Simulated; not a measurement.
# P2Pd2Sr, PBE +U: a self-consistent calculation at fixed positions

Program: an electronic-structure code (development build), plane waves with its own PAW datasets. The cell matches entry 1538576 of the Crystallography Open Database, at 1.012 times its volume per atom.

## Input

Lengths are in Å, energies in eV and positions fractional. Keys for the starting density, mixing and convergence are left out.

```yaml
crystal:
  lattice:
    - [0.0, 4.257778, 0.0]
    - [4.257778, 0.0, 0.0]
    - [2.128889, 2.128889, -4.878725]
  atoms:
    - { symbol: P, position: [0.386, 0.386, 0.228] }
    - { symbol: P, position: [0.614, 0.614, 0.772] }
    - { symbol: Pd, position: [0.75, 0.25, 0.5], spin: 1, spin_axis: [0.02646, -0.16665, 0.98566] }
    - { symbol: Pd, position: [0.25, 0.75, 0.5], spin: 1, spin_axis: [-0.70403, -0.57266, -0.42] }
    - { symbol: Sr, position: [0.0, 0.0, 0.0] }
kpoints:
  mp_grid: { grid: [5, 5, 4], shift: [0.0, 0.0, 0.5] }
magnetization:
  noncollinear: true
  spin_orbit: false
scf:
  occupations: { method: fermi_dirac }
hamiltonian:
  pseudopotentials: { kind: paw }
  xc: pbe
  hubbard:
    sites: [{ species: Pd, l: d, u_eff: 0.81 }]
    projectors: all-electron-ortho-atomic
basis:
  ecutwfc: 420
```

## Result

- Free energy: -19005.0378 eV per cell, -3801.0076 eV per atom (its zero depends on the PAW datasets)
- Energy extrapolated to zero smearing: -19005.0052 eV per cell
- Valence electrons: 56
- k-points at the start of the run: 100
- Spin: spinor wavefunctions, with every site's spin moment under 0.01 μB

Electrons near each atom are the smooth valence density's integral over a sphere (radii in Å: P 1.39, Pd 1.40, Sr 1.40). The spheres may overlap, only waves up to 11 Å⁻¹ are summed, and the values aren't ionic charges.

| Atom | Electrons |
|---|---|
| P 1 | 4.78 |
| P 2 | 4.78 |
| Pd 3 | 17.44 |
| Pd 4 | 17.44 |
| Sr 5 | 8.13 |

Eigenvalues of the Hubbard occupation matrices (spin and orbital together):

- Pd 3 4d: 0.93 0.93 0.93 0.93 0.93 0.93 0.96 0.96 0.96 0.96
- Pd 4 4d: 0.93 0.93 0.93 0.93 0.93 0.93 0.96 0.96 0.96 0.96

Long-wave Fourier components of the smooth valence density, as its integral over the cell times exp(-iG·r), in electrons:

| h k l | d, Å | Re | Im |
|---|---|---|---|
| 0 0 1 | 4.879 | -22.2 | 0.00 |
| 0 1 0 | 3.902 | 1.94 | 0.00 |
| 0 1 1 | 3.902 | 1.94 | 0.00 |
| 1 0 0 | 3.902 | 1.94 | 0.00 |
| 1 0 1 | 3.902 | 1.94 | 0.00 |
| 1 1 1 | 3.011 | -15.3 | 0.00 |
| 1 -1 0 | 3.011 | -15.3 | 0.00 |
| 0 1 2 | 2.585 | 5.01 | 0.00 |
| 0 1 -1 | 2.585 | 5.02 | 0.00 |
| 1 0 2 | 2.585 | 5.01 | 0.00 |
| 1 0 -1 | 2.585 | 5.02 | 0.00 |
| 1 1 0 | 2.562 | 24.3 | 0.00 |
| 1 1 2 | 2.562 | 24.3 | 0.00 |
| 1 -1 1 | 2.562 | 24.3 | 0.00 |

This state isn't known to be the ground state.
